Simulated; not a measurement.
# Cl2Sc2, a composed functional: a self-consistent calculation at fixed positions

Program: an electronic-structure code (development build), plane waves with its own PAW datasets. The cell is strained, with displaced atoms. It was generated, and needn't be a real material.

## Input

Lengths are in Å, energies in eV and positions fractional. Keys for the starting density, mixing and convergence are left out.

```yaml
crystal:
  lattice:
    - [3.295639, 0.047762, 0.074752]
    - [-1.606456, 2.855665, -0.047041]
    - [-1.442398, 0.907357, 8.70541]
  atoms:
    - { symbol: Cl, position: [0.406932, 0.611157, 0.17112] }
    - { symbol: Cl, position: [0.612784, 0.386262, 0.826453] }
    - { symbol: Sc, position: [0.206235, 0.786695, 0.636117] }
    - { symbol: Sc, position: [0.820488, 0.219336, 0.369839] }
kpoints:
  mp_grid: { grid: [6, 6, 2], shift: [0.5, 0.0, 0.0] }
magnetization:
  spin_polarized: false
scf:
  occupations: { method: fermi_dirac }
  lower_state_search: "off"
hamiltonian:
  pseudopotentials: { kind: paw }
  xc: { exchange: { b88: 0.85, pbe: 0.15 }, correlation: pbe }
basis:
  ecutwfc: 420
```

## Result

- Free energy: -6451.0037 eV per cell, -1612.7509 eV per atom (its zero depends on the PAW datasets)
- Energy extrapolated to zero smearing: -6450.9149 eV per cell
- Valence electrons: 36
- k-points at the start of the run: 36
- Spin: not polarised

Electrons near each atom are the smooth valence density's integral over a sphere (radii in Å: Cl 1.28, Sc 1.40). The spheres may overlap, only waves up to 11 Å⁻¹ are summed, and the values aren't ionic charges.

| Atom | Electrons |
|---|---|
| Cl 1 | 6.28 |
| Cl 2 | 6.30 |
| Sc 3 | 9.68 |
| Sc 4 | 9.63 |

Long-wave Fourier components of the smooth valence density, as its integral over the cell times exp(-iG·r), in electrons:

| h k l | d, Å | Re | Im |
|---|---|---|---|
| 0 0 1 | 8.739 | -7.52 | 0.29 |
| 0 0 2 | 4.370 | -7.14 | -0.05 |
| 0 0 3 | 2.913 | 3.10 | -0.71 |
| 1 0 0 | 2.888 | -1.02 | -0.04 |
| 0 1 0 | 2.864 | -2.45 | -0.09 |
| 0 1 1 | 2.807 | -8.91 | 0.41 |
| 1 0 -1 | 2.805 | -10.0 | 0.65 |
| 1 -1 -1 | 2.794 | -2.90 | 0.29 |
| 1 -1 0 | 2.784 | -8.55 | 0.55 |
| 1 0 1 | 2.683 | -0.09 | -0.25 |
| 0 1 -1 | 2.643 | 1.28 | -0.01 |
| 1 -1 -2 | 2.554 | 1.88 | 0.24 |
| 1 -1 1 | 2.530 | 15.4 | -1.19 |
| 0 1 2 | 2.515 | 15.2 | -0.46 |

This state isn't known to be the ground state.
